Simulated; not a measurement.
# Cr2Ca2F12, PBE +U: a self-consistent calculation at fixed positions

Program: an electronic-structure code (development build), plane waves with its own PAW datasets. The cell matches entry 1525280 of the Crystallography Open Database, at 1.033 times its volume per atom.

## Input

Lengths are in Å, energies in eV and positions fractional. Keys for the starting density, mixing and convergence are left out.

```yaml
crystal:
  lattice:
    - [0.0, 3.11382643, 9.53667336]
    - [5.3933074, 0.0, 0.0]
    - [0.0, -3.11382643, 4.76833668]
  atoms:
    - { symbol: Cr, position: [0.0, 0.0, 0.0] }
    - { symbol: Cr, position: [0.5, 0.5, 0.0] }
    - { symbol: Ca, position: [0.0, 0.5, 0.5] }
    - { symbol: Ca, position: [0.5, 0.0, 0.5] }
    - { symbol: F, position: [0.425, 0.795, 0.925] }
    - { symbol: F, position: [0.925, 0.295, 0.925] }
    - { symbol: F, position: [0.0725, 0.8525, 0.63] }
    - { symbol: F, position: [0.5725, 0.3525, 0.63] }
    - { symbol: F, position: [0.2775, 0.3525, 0.22] }
    - { symbol: F, position: [0.7775, 0.8525, 0.22] }
    - { symbol: F, position: [0.075, 0.705, 0.075] }
    - { symbol: F, position: [0.575, 0.205, 0.075] }
    - { symbol: F, position: [0.4275, 0.6475, 0.37] }
    - { symbol: F, position: [0.9275, 0.1475, 0.37] }
    - { symbol: F, position: [0.2225, 0.1475, 0.78] }
    - { symbol: F, position: [0.7225, 0.6475, 0.78] }
kpoints:
  mp_grid: { grid: [3, 4, 4], shift: [0.5, 0.5, 0.5] }
magnetization:
  spin_polarized: true
scf:
  occupations: { method: fermi_dirac }
hamiltonian:
  pseudopotentials: { kind: paw }
  xc: pbe
  hubbard:
    projectors: all-electron-ortho-atomic
    sites: [{ species: Cr, l: d, u_eff: 3.16 }]
basis:
  ecutwfc: 420
```

## Result

- Free energy: -20099.3848 eV per cell, -1256.2115 eV per atom (its zero depends on the PAW datasets)
- Energy extrapolated to zero smearing: -20099.3813 eV per cell
- Valence electrons: 132
- k-points at the start of the run: 24
- Spin: collinear
- Total spin moment of the cell: about 4.0 μB

Electrons near each atom are the smooth valence density's integral over a sphere (radii in Å: Cr 1.40, Ca 1.40, F 0.96). The spheres may overlap, only waves up to 11 Å⁻¹ are summed, and the values aren't ionic charges. The spin moments are the program's own, from other spheres that don't overlap.

| Atom | Electrons | Spin moment, μB |
|---|---|---|
| Cr 1 | 14.02 | 1.78 |
| Cr 2 | 14.02 | 1.78 |
| Ca 3 | 8.43 | 0.00 |
| Ca 4 | 8.43 | 0.00 |
| F 5 | 6.68 | -0.02 |
| F 6 | 6.68 | -0.02 |
| F 7 | 6.68 | -0.02 |
| F 8 | 6.68 | -0.02 |
| F 9 | 6.68 | -0.02 |
| F 10 | 6.68 | -0.02 |
| F 11 | 6.68 | -0.02 |
| F 12 | 6.68 | -0.02 |
| F 13 | 6.68 | -0.02 |
| F 14 | 6.68 | -0.02 |
| F 15 | 6.68 | -0.02 |
| F 16 | 6.68 | -0.02 |

Long-wave Fourier components of the smooth valence density, as its integral over the cell times exp(-iG·r), in electrons:

| h k l | d, Å | Re | Im |
|---|---|---|---|
| 2 0 1 | 4.768 | 19.8 | 0.00 |
| 1 1 0 | 4.440 | 17.5 | 0.00 |
| 1 -1 0 | 4.440 | 17.5 | 0.00 |
| 0 0 1 | 4.440 | 17.5 | 0.00 |
| 1 1 1 | 3.911 | 40.4 | 0.00 |
| 1 -1 1 | 3.911 | 40.4 | 0.00 |
| 2 0 0 | 3.911 | 40.4 | 0.00 |
| 3 1 1 | 2.840 | 25.3 | 0.00 |
| 3 -1 1 | 2.840 | 25.3 | 0.00 |
| 2 0 2 | 2.840 | 25.3 | 0.00 |
| 0 2 0 | 2.697 | -1.70 | 0.00 |
| 1 1 -1 | 2.697 | -1.70 | 0.00 |
| 1 -1 -1 | 2.697 | -1.70 | 0.00 |
| 3 1 2 | 2.440 | 0.39 | 0.00 |

This state isn't known to be the ground state.
